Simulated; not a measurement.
# O6Ba2MoCo, a composed functional: a self-consistent calculation at fixed positions

Program: an electronic-structure code (development build), plane waves with its own PAW datasets. The cell is a slab in vacuum. It was generated, and needn't be a real material.

## Input

Lengths are in Å, energies in eV and positions fractional. Keys for the starting density, mixing and convergence are left out.

```yaml
crystal:
  lattice:
    - [5.487882, 0.0, 0.0]
    - [2.336565, -4.923501, 0.0]
    - [0.0, 0.0, 20.52037869]
  atoms:
    - { symbol: O, position: [0.571809, 0.543348, 0.58156388] }
    - { symbol: O, position: [0.403212, 0.858231, 0.47718732] }
    - { symbol: O, position: [0.8659, 0.862089, 0.47592523] }
    - { symbol: O, position: [0.051324, 0.535469, 0.58436806] }
    - { symbol: O, position: [0.865921, 0.383296, 0.47702216] }
    - { symbol: O, position: [0.54732, 0.033047, 0.58381959] }
    - { symbol: Ba, position: [0.385121, 0.368085, 0.47326173] }
    - { symbol: Ba, position: [0.039921, 0.049082, 0.58577763] }
    - { symbol: Mo, position: [0.736087, 0.701246, 0.52774685] }
    - { symbol: Co, position: [0.038713, 0.040433, 0.41422238] }
kpoints:
  mp_grid: { grid: [4, 4, 1], shift: [0.0, 0.5, 0.0] }
magnetization:
  spin_polarized: false
scf:
  occupations: { method: fermi_dirac, width: 0.0455 }
  lower_state_search: "off"
hamiltonian:
  pseudopotentials: { kind: paw }
  xc: { exchange: slater, correlation: pbe }
efield:
  axis: 3
  dipole_correction: true
  amplitude: -0.016
basis:
  ecutwfc: 420
```

## Result

- Free energy: -24543.9537 eV per cell, -2454.3954 eV per atom (its zero depends on the PAW datasets)
- Energy extrapolated to zero smearing: -24543.8873 eV per cell
- Valence electrons: 87
- k-points at the start of the run: 8
- Spin: not polarised

Electrons near each atom are the smooth valence density's integral over a sphere (radii in Å: O 0.95, Ba 1.40, Mo 1.40, Co 1.39). The spheres may overlap, only waves up to 11 Å⁻¹ are summed, and the values aren't ionic charges.

| Atom | Electrons |
|---|---|
| O 1 | 5.56 |
| O 2 | 5.58 |
| O 3 | 5.77 |
| O 4 | 5.54 |
| O 5 | 5.64 |
| O 6 | 5.50 |
| Ba 7 | 7.38 |
| Ba 8 | 7.38 |
| Mo 9 | 14.36 |
| Co 10 | 16.17 |

Long-wave Fourier components of the smooth valence density, as its integral over the cell times exp(-iG·r), in electrons:

| h k l | d, Å | Re | Im |
|---|---|---|---|
| 0 0 1 | 20.520 | -79.3 | 3.54 |
| 0 0 2 | 10.260 | 58.7 | -5.28 |
| 0 0 3 | 6.840 | -32.0 | 4.32 |
| 0 0 4 | 5.130 | 7.12 | -1.03 |
| 1 0 0 | 4.958 | 12.6 | 8.56 |
| 0 1 0 | 4.923 | 10.5 | 6.15 |
| 1 0 1 | 4.819 | -14.2 | -15.3 |
| 1 0 -1 | 4.819 | -6.48 | -2.21 |
| 0 1 1 | 4.788 | -11.8 | -13.8 |
| 0 1 -1 | 4.788 | -4.91 | 0.69 |
| 1 1 0 | 4.622 | 2.05 | -11.7 |
| 1 1 1 | 4.509 | -2.60 | 2.24 |
| 1 1 -1 | 4.509 | 1.65 | 18.7 |
| 1 0 2 | 4.464 | 11.3 | 20.5 |

This state isn't known to be the ground state.
